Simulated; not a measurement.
# LiS2Rb2, PBE: a self-consistent calculation at fixed positions

Program: an electronic-structure code (development build), plane waves with its own PAW datasets. The cell is a crystal's, with a point defect. It was generated, and needn't be a real material.

## Input

Lengths are in Å, energies in eV and positions fractional. Keys for the starting density, mixing and convergence are left out.

```yaml
crystal:
  lattice:
    - [4.349371, -0.022973, -0.076379]
    - [-0.022973, 4.517247, -0.087385]
    - [-0.125255, -0.143304, 7.301685]
  atoms:
    - { symbol: Li, position: [0.493443, 0.507329, 0.993041] }
    - { symbol: S, position: [0.007856, 0.50046, 0.178995] }
    - { symbol: S, position: [0.515576, 0.007271, 0.816641] }
    - { symbol: Rb, position: [0.994796, 0.495312, 0.640078] }
    - { symbol: Rb, position: [0.499563, 0.994741, 0.3449] }
kpoints:
  mp_grid: { grid: [4, 4, 3], shift: [0.0, 0.0, 0.5] }
magnetization:
  spin_polarized: false
scf:
  occupations: { method: fermi_dirac }
  lower_state_search: "off"
hamiltonian:
  pseudopotentials: { kind: paw }
  xc: pbe
basis:
  ecutwfc: 420
```

## Result

- Free energy: -8547.4084 eV per cell, -1709.4817 eV per atom (its zero depends on the PAW datasets)
- Energy extrapolated to zero smearing: -8547.3213 eV per cell
- Valence electrons: 33
- k-points at the start of the run: 26
- Spin: not polarised

Electrons near each atom are the smooth valence density's integral over a sphere (radii in Å: Li 1.40, S 1.32, Rb 1.40). The spheres may overlap, only waves up to 11 Å⁻¹ are summed, and the values aren't ionic charges.

| Atom | Electrons |
|---|---|
| Li 1 | 2.66 |
| S 2 | 5.16 |
| S 3 | 5.14 |
| Rb 4 | 7.47 |
| Rb 5 | 7.48 |

Long-wave Fourier components of the smooth valence density, as its integral over the cell times exp(-iG·r), in electrons:

| h k l | d, Å | Re | Im |
|---|---|---|---|
| 0 0 1 | 7.294 | -1.87 | -0.27 |
| 0 1 0 | 4.514 | -2.21 | -0.07 |
| 1 0 0 | 4.347 | -2.15 | 0.29 |
| 0 1 -1 | 3.908 | -2.20 | 1.86 |
| 1 0 -1 | 3.793 | -1.68 | -1.81 |
| 0 1 1 | 3.773 | -1.30 | -1.78 |
| 1 0 1 | 3.678 | -2.92 | 1.55 |
| 0 0 2 | 3.647 | -5.54 | -0.24 |
| 1 -1 0 | 3.149 | -12.8 | 0.56 |
| 1 1 0 | 3.114 | -12.5 | 0.13 |
| 1 1 -1 | 2.919 | 4.80 | 0.12 |
| 1 -1 1 | 2.893 | 4.73 | 0.45 |
| 0 1 -2 | 2.893 | -2.42 | -11.0 |
| 1 -1 -1 | 2.889 | 4.55 | -0.10 |

This state isn't known to be the ground state.
